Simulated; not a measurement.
# H12Mg4K4, a composed functional: a self-consistent calculation at fixed positions

Program: an electronic-structure code (development build), plane waves with its own PAW datasets. The cell is disordered. It was generated, and needn't be a real material.

## Input

Lengths are in Å, energies in eV and positions fractional. Keys for the starting density, mixing and convergence are left out.

```yaml
crystal:
  lattice:
    - [7.982784, 0.773393, -0.20106]
    - [0.394659, 3.69817, 0.612092]
    - [0.282959, -2.689785, 8.549262]
  atoms:
    - { symbol: H, position: [0.965281, 0.295174, 0.39845] }
    - { symbol: H, position: [0.722942, 0.584206, 0.730499] }
    - { symbol: H, position: [0.145401, 0.134379, 0.857162] }
    - { symbol: H, position: [0.082801, 0.411169, 0.787738] }
    - { symbol: H, position: [0.866407, 0.383582, 0.281343] }
    - { symbol: H, position: [0.293849, 0.313017, 0.022241] }
    - { symbol: H, position: [0.117829, 0.029063, 0.984892] }
    - { symbol: H, position: [0.244469, 0.3865, 0.812701] }
    - { symbol: H, position: [0.683541, 0.017928, 0.927697] }
    - { symbol: H, position: [0.531332, 0.567021, 0.076426] }
    - { symbol: H, position: [0.591784, 0.060166, 0.448552] }
    - { symbol: H, position: [0.698806, 0.503867, 0.273785] }
    - { symbol: Mg, position: [0.13823, 0.065567, 0.209124] }
    - { symbol: Mg, position: [0.658491, 0.542789, 0.512768] }
    - { symbol: Mg, position: [0.81798, 0.924162, 0.344518] }
    - { symbol: Mg, position: [0.460448, 0.790123, 0.286398] }
    - { symbol: K, position: [0.437173, 0.815877, 0.818383] }
    - { symbol: K, position: [0.915777, 0.595264, 0.01535] }
    - { symbol: K, position: [0.24038, 0.30738, 0.537074] }
    - { symbol: K, position: [0.904233, 0.994041, 0.684328] }
kpoints:
  mp_grid: { grid: [3, 5, 2], shift: [0.0, 0.0, 0.5] }
magnetization:
  spin_polarized: false
scf:
  occupations: { method: fermi_dirac }
  lower_state_search: "off"
hamiltonian:
  pseudopotentials: { kind: paw }
  xc: { exchange: rpbe, correlation: lyp }
basis:
  ecutwfc: 420
```

## Result

- Free energy: -14061.8412 eV per cell, -703.0921 eV per atom (its zero depends on the PAW datasets)
- Energy extrapolated to zero smearing: -14061.7549 eV per cell
- Valence electrons: 88
- k-points at the start of the run: 15
- Spin: not polarised

Electrons near each atom are the smooth valence density's integral over a sphere (radii in Å: H 0.66, Mg 1.40, K 1.40). The spheres may overlap, only waves up to 11 Å⁻¹ are summed, and the values aren't ionic charges.

| Atom | Electrons |
|---|---|
| H 1 | 0.64 |
| H 2 | 0.66 |
| H 3 | 0.57 |
| H 4 | 0.64 |
| H 5 | 0.65 |
| H 6 | 0.55 |
| H 7 | 0.63 |
| H 8 | 0.61 |
| H 9 | 0.62 |
| H 10 | 0.59 |
| H 11 | 0.69 |
| H 12 | 0.66 |
| Mg 13 | 8.94 |
| Mg 14 | 9.13 |
| Mg 15 | 9.14 |
| Mg 16 | 9.04 |
| K 17 | 7.94 |
| K 18 | 7.96 |
| K 19 | 7.94 |
| K 20 | 7.98 |

Long-wave Fourier components of the smooth valence density, as its integral over the cell times exp(-iG·r), in electrons:

| h k l | d, Å | Re | Im |
|---|---|---|---|
| 0 0 1 | 8.883 | -11.2 | -8.60 |
| 1 0 0 | 7.869 | 3.13 | 5.15 |
| 1 0 1 | 5.906 | 6.77 | -8.43 |
| 1 0 -1 | 5.875 | 5.98 | -6.58 |
| 0 0 2 | 4.442 | -6.03 | 5.56 |
| 2 0 0 | 3.934 | -0.82 | 6.32 |
| 1 0 2 | 3.877 | -4.25 | -3.19 |
| 1 0 -2 | 3.859 | 6.42 | 15.7 |
| 0 1 0 | 3.663 | 7.72 | 10.1 |
| 2 0 1 | 3.604 | 7.47 | 5.62 |
| 1 1 0 | 3.598 | -4.41 | -17.5 |
| 2 0 -1 | 3.591 | 16.3 | 3.79 |
| 0 1 -1 | 3.560 | -2.44 | 10.7 |
| 1 1 -1 | 3.497 | 3.78 | -1.32 |

This state isn't known to be the ground state.
